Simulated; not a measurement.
# K4Fe2Cl2O4, r2SCAN: a self-consistent calculation at fixed positions

Program: an electronic-structure code (development build), plane waves with its own PAW datasets. The cell is a known structure type with other elements put in, at an estimated volume. It was generated, and needn't be a real material.

## Input

Lengths are in Å, energies in eV and positions fractional. Keys for the starting density, mixing and convergence are left out.

```yaml
crystal:
  lattice:
    - [0.0, 7.32474511, 0.0]
    - [-2.11447271, 1.22079085, 9.44503909]
    - [2.11447271, 1.22079085, 9.44503909]
  atoms:
    - { symbol: K, position: [0.3725, 0.8825, 0.8825] }
    - { symbol: K, position: [0.8725, 0.3825, 0.3825] }
    - { symbol: K, position: [0.1275, 0.6175, 0.6175] }
    - { symbol: K, position: [0.6275, 0.1175, 0.1175] }
    - { symbol: Fe, position: [0.25, 0.25, 0.25] }
    - { symbol: Fe, position: [0.75, 0.75, 0.75] }
    - { symbol: Cl, position: [0.0, 0.0, 0.0] }
    - { symbol: Cl, position: [0.5, 0.5, 0.5] }
    - { symbol: O, position: [0.2815, 0.1555, 0.1555] }
    - { symbol: O, position: [0.7815, 0.6555, 0.6555] }
    - { symbol: O, position: [0.2185, 0.3445, 0.3445] }
    - { symbol: O, position: [0.7185, 0.8445, 0.8445] }
kpoints:
  mp_grid: { grid: [3, 4, 4], shift: [0.0, 0.0, 0.0] }
magnetization:
  spin_polarized: true
scf:
  occupations: { method: fermi_dirac }
hamiltonian:
  pseudopotentials: { kind: paw }
  xc: r2scan
basis:
  ecutwfc: 500
```

## Result

- Free energy: -19586.7299 eV per cell, -1632.2275 eV per atom (its zero depends on the PAW datasets)
- Energy extrapolated to zero smearing: -19586.6216 eV per cell
- Valence electrons: 106
- k-points at the start of the run: 17
- Spin: collinear
- Total spin moment of the cell: about 9.1 μB

Electrons near each atom are the smooth valence density's integral over a sphere (radii in Å: K 1.40, Fe 1.40, Cl 1.28, O 0.95). The spheres may overlap, only waves up to 11 Å⁻¹ are summed, and the values aren't ionic charges. The spin moments are the program's own, from other spheres that don't overlap.

| Atom | Electrons | Spin moment, μB |
|---|---|---|
| K 1 | 7.89 | 0.01 |
| K 2 | 7.89 | 0.01 |
| K 3 | 7.89 | 0.01 |
| K 4 | 7.89 | 0.01 |
| Fe 5 | 15.88 | 3.22 |
| Fe 6 | 15.88 | 3.22 |
| Cl 7 | 6.13 | -0.18 |
| Cl 8 | 6.13 | -0.18 |
| O 9 | 5.61 | 0.32 |
| O 10 | 5.61 | 0.32 |
| O 11 | 5.61 | 0.32 |
| O 12 | 5.61 | 0.32 |

Long-wave Fourier components of the smooth valence density, as its integral over the cell times exp(-iG·r), in electrons:

| h k l | d, Å | Re | Im |
|---|---|---|---|
| 0 1 1 | 9.445 | -22.6 | 0.00 |
| 0 2 2 | 4.723 | -5.28 | 0.00 |
| 1 0 1 | 3.632 | -35.1 | 0.00 |
| 1 1 0 | 3.632 | -35.1 | 0.00 |
| 2 0 0 | 3.632 | -35.1 | 0.00 |
| 1 0 -1 | 3.546 | 24.0 | 0.00 |
| 1 -1 0 | 3.546 | 24.0 | 0.00 |
| 2 1 1 | 3.546 | 24.0 | 0.00 |
| 1 1 2 | 3.253 | 52.6 | 0.00 |
| 1 2 1 | 3.253 | 52.6 | 0.00 |
| 2 -1 -1 | 3.253 | 52.6 | 0.00 |
| 0 3 3 | 3.148 | -3.67 | 0.00 |
| 1 -2 -1 | 3.076 | -11.4 | 0.00 |
| 1 -1 -2 | 3.076 | -11.4 | 0.00 |

This state isn't known to be the ground state.
